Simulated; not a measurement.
# Tb2O4, PBEsol: a self-consistent calculation at fixed positions

Program: an electronic-structure code (development build), plane waves with its own PAW datasets. The cell is a known structure type with other elements put in, at an estimated volume. It was generated, and needn't be a real material.

## Input

Lengths are in Å, energies in eV and positions fractional. Keys for the starting density, mixing and convergence are left out.

```yaml
crystal:
  lattice:
    - [2.54197667, 2.54197667, 0.0]
    - [-2.54197667, 2.54197667, 0.0]
    - [0.0, 0.0, 5.08395335]
  atoms:
    - { symbol: Tb, position: [0.0, 0.0, 0.0], spin: 7.0 }
    - { symbol: Tb, position: [0.5, 0.5, 0.5], spin: -7.0 }
    - { symbol: O, position: [0.5, 0.0, 0.25] }
    - { symbol: O, position: [0.0, 0.5, 0.75] }
    - { symbol: O, position: [0.5, 0.0, 0.75] }
    - { symbol: O, position: [0.0, 0.5, 0.25] }
kpoints:
  mp_grid: { grid: [5, 5, 4], shift: [0.5, 0.5, 0.5] }
magnetization:
  spin_polarized: true
scf:
  occupations: { method: gaussian, width: 0.0219 }
hamiltonian:
  pseudopotentials: { kind: paw }
  xc: pbesol
basis:
  ecutwfc: 420
```

## Result

- Free energy: -21926.1736 eV per cell, -3654.3623 eV per atom (its zero depends on the PAW datasets)
- Energy extrapolated to zero smearing: -21926.1736 eV per cell
- Valence electrons: 62
- k-points at the start of the run: 12
- Spin: collinear
- Total spin moment of the cell: about 0.0 μB

Electrons near each atom are the smooth valence density's integral over a sphere (radii in Å: Tb 1.40, O 0.95). The spheres may overlap, only waves up to 11 Å⁻¹ are summed, and the values aren't ionic charges. The spin moments are the program's own, from other spheres that don't overlap.

| Atom | Electrons | Spin moment, μB |
|---|---|---|
| Tb 1 | 17.22 | 6.24 |
| Tb 2 | 17.22 | -6.24 |
| O 3 | 5.76 | 0.00 |
| O 4 | 5.76 | 0.00 |
| O 5 | 5.76 | 0.00 |
| O 6 | 5.76 | 0.00 |

Long-wave Fourier components of the smooth valence density, as its integral over the cell times exp(-iG·r), in electrons:

| h k l | d, Å | Re | Im |
|---|---|---|---|
| 0 1 1 | 2.935 | 22.5 | 0.00 |
| 0 1 -1 | 2.935 | 22.5 | 0.00 |
| 1 0 1 | 2.935 | 22.5 | 0.00 |
| 1 0 -1 | 2.935 | 22.5 | 0.00 |
| 0 0 2 | 2.542 | 3.79 | 0.00 |
| 1 1 0 | 2.542 | 3.80 | 0.00 |
| 1 -1 0 | 2.542 | 3.80 | 0.00 |
| 1 1 2 | 1.797 | 23.0 | 0.00 |
| 1 1 -2 | 1.797 | 23.0 | 0.00 |
| 1 -1 2 | 1.797 | 23.0 | 0.00 |
| 1 -1 -2 | 1.797 | 23.0 | 0.00 |
| 0 2 0 | 1.797 | 23.0 | 0.00 |
| 2 0 0 | 1.797 | 23.0 | 0.00 |
| 0 1 3 | 1.533 | 9.40 | 0.00 |

This state isn't known to be the ground state. An open f shell has many self-consistent states, and a run often ends in a higher one.
